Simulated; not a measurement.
# Ti2Mn4O8, PBE +U: a self-consistent calculation at fixed positions

Program: an electronic-structure code (development build), plane waves with its own PAW datasets. The cell is a known structure type with other elements put in, at an estimated volume. It was generated, and needn't be a real material.

## Input

Lengths are in Å, energies in eV and positions fractional. Keys for the starting density, mixing and convergence are left out.

```yaml
crystal:
  lattice:
    - [0.0, 4.24548716, 4.24548716]
    - [4.24548716, 0.0, 4.24548716]
    - [4.24548716, 4.24548716, 0.0]
  atoms:
    - { symbol: Ti, position: [0.125, 0.125, 0.125], spin: -2.73 }
    - { symbol: Ti, position: [0.875, 0.875, 0.875], spin: -2.73 }
    - { symbol: Mn, position: [0.5, 0.5, 0.5], spin: 1.02 }
    - { symbol: Mn, position: [0.0, 0.5, 0.5], spin: 1.02 }
    - { symbol: Mn, position: [0.5, 0.5, 0.0], spin: 1.02 }
    - { symbol: Mn, position: [0.5, 0.0, 0.5], spin: 1.02 }
    - { symbol: O, position: [0.2466, 0.2466, 0.2466] }
    - { symbol: O, position: [0.2398, 0.7534, 0.7534] }
    - { symbol: O, position: [0.2466, 0.2466, 0.7602] }
    - { symbol: O, position: [0.7534, 0.2398, 0.7534] }
    - { symbol: O, position: [0.7602, 0.2466, 0.2466] }
    - { symbol: O, position: [0.7534, 0.7534, 0.7534] }
    - { symbol: O, position: [0.2466, 0.7602, 0.2466] }
    - { symbol: O, position: [0.7534, 0.7534, 0.2398] }
kpoints:
  mp_grid: { grid: [4, 4, 4], shift: [0.0, 0.0, 0.0] }
magnetization:
  spin_polarized: true
scf:
  occupations: { method: fermi_dirac }
hamiltonian:
  pseudopotentials: { kind: paw }
  xc: pbe
  hubbard:
    projectors: all-electron-ortho-atomic
    sites: [{ species: Ti, l: d, u_eff: 5.43 }]
basis:
  ecutwfc: 420
```

## Result

- Free energy: -25133.0765 eV per cell, -1795.2198 eV per atom (its zero depends on the PAW datasets)
- Valence electrons: 132
- Spin: collinear
- Total spin moment of the cell: about 0.0 μB

Electrons near each atom are the smooth valence density's integral over a sphere (radii in Å: Ti 1.40, Mn 1.40, O 0.95). The spheres may overlap, only waves up to 11 Å⁻¹ are summed, and the values aren't ionic charges. The spin moments are the program's own, from other spheres that don't overlap.

| Atom | Electrons | Spin moment, μB |
|---|---|---|
| Ti 1 | 12.73 | 0.00 |
| Ti 2 | 12.73 | 0.00 |
| Mn 3 | 14.36 | -4.01 |
| Mn 4 | 14.36 | -4.01 |
| Mn 5 | 14.36 | 4.01 |
| Mn 6 | 14.36 | 4.01 |
| O 7 | 5.80 | 0.03 |
| O 8 | 5.80 | 0.03 |
| O 9 | 5.80 | -0.03 |
| O 10 | 5.80 | -0.03 |
| O 11 | 5.80 | 0.03 |
| O 12 | 5.80 | 0.03 |
| O 13 | 5.80 | -0.03 |
| O 14 | 5.80 | -0.03 |

Long-wave Fourier components of the smooth valence density, as its integral over the cell times exp(-iG·r), in electrons:

| h k l | d, Å | Re | Im |
|---|---|---|---|
| 0 0 1 | 4.902 | -10.6 | 0.00 |
| 0 1 0 | 4.902 | -10.6 | 0.00 |
| 1 0 0 | 4.902 | -10.6 | 0.00 |
| 1 1 1 | 4.902 | 10.6 | 0.00 |
| 0 1 -1 | 3.002 | 14.3 | 0.00 |
| 1 0 -1 | 3.002 | 14.3 | 0.00 |
| 1 1 2 | 3.002 | -14.3 | 0.00 |
| 1 2 1 | 3.002 | -14.3 | 0.00 |
| 1 -1 0 | 3.002 | 14.3 | 0.00 |
| 2 1 1 | 3.002 | -14.3 | 0.00 |
| 0 1 2 | 2.560 | -28.0 | 0.00 |
| 0 2 1 | 2.560 | -28.0 | 0.00 |
| 1 0 2 | 2.560 | -28.0 | 0.00 |
| 1 1 -1 | 2.560 | 28.0 | 0.00 |

This state isn't known to be the ground state.
